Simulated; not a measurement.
# LuAl, HSE06: a self-consistent calculation at fixed positions

Program: an electronic-structure code (development build), plane waves with its own PAW datasets. The cell is a known structure type with other elements put in, at an estimated volume. It was generated, and needn't be a real material.

## Input

Lengths are in Å, energies in eV and positions fractional. Keys for the starting density, mixing and convergence are left out.

```yaml
crystal:
  lattice:
    - [3.696567, 0.0, 0.0]
    - [0.0, 3.696567, 0.0]
    - [0.0, 0.0, 3.696567]
  atoms:
    - { symbol: Lu, position: [0.0, 0.0, 0.0] }
    - { symbol: Al, position: [0.5, 0.5, 0.5] }
kpoints:
  mp_grid: { grid: [3, 3, 3], shift: [0, 0, 0] }
magnetization:
  spin_polarized: false
scf:
  occupations: { method: gaussian, width: 0.0618 }
hamiltonian:
  pseudopotentials: { kind: paw }
  xc: hse06
basis:
  ecutwfc: 420
```

## Result

The hybrid ran on the mesh above. Its free energy and density were then corrected to a 5×5×5 mesh, by adding the change that a PBE run showed between the two meshes.

- Free energy: -15270.6710 eV per cell, -7635.3355 eV per atom (its zero depends on the PAW datasets)
- Valence electrons: 28
- k-points at the start of the run: 4
- Spin: not polarised

Electrons near each atom are the smooth valence density's integral over a sphere (radii in Å: Lu 1.40, Al 1.40). The spheres may overlap, only waves up to 11 Å⁻¹ are summed, and the values aren't ionic charges.

| Atom | Electrons |
|---|---|
| Lu 1 | 22.74 |
| Al 2 | 1.90 |

Long-wave Fourier components of the smooth valence density, as the integral over the cell of the density times exp(-iG·r), in electrons:

| h k l | d, Å | Re | Im |
|---|---|---|---|
| 0 0 1 | 3.697 | 18.0 | 0.00 |
| 0 1 0 | 3.697 | 18.0 | 0.00 |
| 1 0 0 | 3.697 | 18.0 | 0.00 |
| 0 1 1 | 2.614 | 15.8 | 0.00 |
| 0 1 -1 | 2.614 | 15.8 | 0.00 |
| 1 0 1 | 2.614 | 15.8 | 0.00 |
| 1 0 -1 | 2.614 | 15.8 | 0.00 |
| 1 1 0 | 2.614 | 15.8 | 0.00 |
| 1 -1 0 | 2.614 | 15.8 | 0.00 |
| 1 1 1 | 2.134 | 13.6 | 0.00 |
| 1 1 -1 | 2.134 | 13.6 | 0.00 |
| 1 -1 1 | 2.134 | 13.6 | 0.00 |
| 1 -1 -1 | 2.134 | 13.6 | 0.00 |
| 0 0 2 | 1.848 | 11.5 | 0.00 |

This state isn't known to be the ground state.
